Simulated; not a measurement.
# Mo2Rh6Lu2In6, a composed functional: a self-consistent calculation at fixed positions

Program: an electronic-structure code (development build), plane waves with its own PAW datasets. The cell is a stack of two films. It was generated, and needn't be a real material.

## Input

Lengths are in Å, energies in eV and positions fractional. Keys for the starting density, mixing and convergence are left out.

```yaml
crystal:
  lattice:
    - [4.541875, 0.007292, -0.012415]
    - [0.008198, 5.093097, -0.010733]
    - [-0.039313, -0.030229, 14.341903]
  atoms:
    - { symbol: Mo, position: [0.193148, 0.399386, 0.305763] }
    - { symbol: Mo, position: [0.682097, 0.410676, 0.058831] }
    - { symbol: Rh, position: [0.161375, 0.685571, 0.108612] }
    - { symbol: Rh, position: [0.711519, 0.915525, 0.067433] }
    - { symbol: Rh, position: [0.188541, 0.173143, 0.119603] }
    - { symbol: Rh, position: [0.675642, 0.15289, 0.240351] }
    - { symbol: Rh, position: [0.218263, 0.937996, 0.299498] }
    - { symbol: Rh, position: [0.718823, 0.65458, 0.233349] }
    - { symbol: Lu, position: [0.838201, 0.769979, 0.609647] }
    - { symbol: Lu, position: [0.867069, 0.784443, 0.891841] }
    - { symbol: In, position: [0.341239, 0.768131, 0.441207] }
    - { symbol: In, position: [0.352726, 0.75646, 0.749857] }
    - { symbol: In, position: [0.332676, 0.252025, 0.60017] }
    - { symbol: In, position: [0.350571, 0.28507, 0.902471] }
    - { symbol: In, position: [0.851078, 0.251442, 0.443578] }
    - { symbol: In, position: [0.857042, 0.237713, 0.750361] }
kpoints:
  mp_grid: { grid: [4, 4, 2], shift: [0.5, 0.5, 0.5] }
magnetization:
  spin_polarized: false
scf:
  occupations: { method: fermi_dirac }
  lower_state_search: "off"
hamiltonian:
  pseudopotentials: { kind: paw }
  xc: { exchange: r2scan, correlation: pbesol }
basis:
  ecutwfc: 500
```

## Result

- Free energy: -111722.1060 eV per cell, -6982.6316 eV per atom (its zero depends on the PAW datasets)
- Energy extrapolated to zero smearing: -111721.8964 eV per cell
- Valence electrons: 258
- k-points at the start of the run: 16
- Spin: not polarised

Electrons near each atom are the smooth valence density's integral over a sphere (radii in Å: Mo 1.40, Rh 1.40, Lu 1.40, In 1.40). The spheres may overlap, only waves up to 11 Å⁻¹ are summed, and the values aren't ionic charges.

| Atom | Electrons |
|---|---|
| Mo 1 | 12.71 |
| Mo 2 | 12.63 |
| Rh 3 | 16.40 |
| Rh 4 | 16.57 |
| Rh 5 | 16.38 |
| Rh 6 | 16.43 |
| Rh 7 | 16.69 |
| Rh 8 | 16.32 |
| Lu 9 | 22.79 |
| Lu 10 | 22.84 |
| In 11 | 11.72 |
| In 12 | 11.57 |
| In 13 | 11.41 |
| In 14 | 11.45 |
| In 15 | 11.47 |
| In 16 | 11.49 |

Long-wave Fourier components of the smooth valence density, as its integral over the cell times exp(-iG·r), in electrons:

| h k l | d, Å | Re | Im |
|---|---|---|---|
| 0 0 1 | 14.342 | 22.6 | -33.4 |
| 0 0 2 | 7.171 | -18.3 | -23.7 |
| 0 1 0 | 5.093 | 15.6 | 22.2 |
| 0 1 -1 | 4.806 | 15.1 | 6.10 |
| 0 1 1 | 4.793 | -14.4 | 0.26 |
| 0 0 3 | 4.780 | -0.92 | 12.6 |
| 1 0 0 | 4.542 | 16.9 | 16.6 |
| 1 0 -1 | 4.337 | 15.2 | 4.30 |
| 1 0 1 | 4.323 | -13.8 | 18.2 |
| 0 1 -2 | 4.161 | -6.48 | 4.97 |
| 0 1 2 | 4.144 | 0.35 | 3.54 |
| 1 0 -2 | 3.846 | -9.65 | 5.75 |
| 1 0 2 | 3.828 | 13.5 | 6.92 |
| 0 0 4 | 3.585 | -24.2 | -21.9 |

This state isn't known to be the ground state.
